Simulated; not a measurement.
# AuY, HSE06: a self-consistent calculation at fixed positions

Program: an electronic-structure code (development build), plane waves with its own PAW datasets. The cell is a known structure type with other elements put in, at an estimated volume. It was generated, and needn't be a real material.

## Input

Lengths are in Å, energies in eV and positions fractional. Keys for the starting density, mixing and convergence are left out.

```yaml
crystal:
  lattice:
    - [0.0, 2.884972, 2.884972]
    - [2.884972, 0.0, 2.884972]
    - [2.884972, 2.884972, 0.0]
  atoms:
    - { symbol: Au, position: [0.0, 0.0, 0.0] }
    - { symbol: "Y", position: [0.5, 0.5, 0.5] }
kpoints:
  mp_grid: { grid: [3, 3, 3], shift: [0, 0, 0] }
magnetization:
  spin_polarized: false
scf:
  occupations: { method: fermi_dirac }
hamiltonian:
  pseudopotentials: { kind: paw }
  xc: hse06
basis:
  ecutwfc: 420
```

## Result

The hybrid ran on the mesh above. Its free energy and density were then corrected to a 5×5×5 mesh, by adding the change that a PBE run showed between the two meshes.

- Free energy: -17004.6726 eV per cell, -8502.3363 eV per atom (its zero depends on the PAW datasets)
- Valence electrons: 30
- k-points at the start of the run: 4
- Spin: not polarised

Electrons near each atom are the smooth valence density's integral over a sphere (radii in Å: Au 1.40, Y 1.40). The spheres may overlap, only waves up to 11 Å⁻¹ are summed, and the values aren't ionic charges.

| Atom | Electrons |
|---|---|
| Au 1 | 18.05 |
| Y 2 | 8.85 |

Long-wave Fourier components of the smooth valence density, as the integral over the cell of the density times exp(-iG·r), in electrons:

| h k l | d, Å | Re | Im |
|---|---|---|---|
| 0 0 1 | 3.331 | 6.97 | 0.00 |
| 0 1 0 | 3.331 | 6.97 | 0.00 |
| 1 0 0 | 3.331 | 6.97 | 0.00 |
| 1 1 1 | 3.331 | 6.97 | 0.00 |
| 0 1 1 | 2.885 | 16.2 | 0.00 |
| 1 0 1 | 2.885 | 16.2 | 0.00 |
| 1 1 0 | 2.885 | 16.2 | 0.00 |
| 0 1 -1 | 2.040 | 10.2 | 0.00 |
| 1 0 -1 | 2.040 | 10.2 | 0.00 |
| 1 1 2 | 2.040 | 10.2 | 0.00 |
| 1 2 1 | 2.040 | 10.2 | 0.00 |
| 1 -1 0 | 2.040 | 10.2 | 0.00 |
| 2 1 1 | 2.040 | 10.2 | 0.00 |
| 0 1 2 | 1.740 | 3.28 | 0.00 |

This state isn't known to be the ground state.
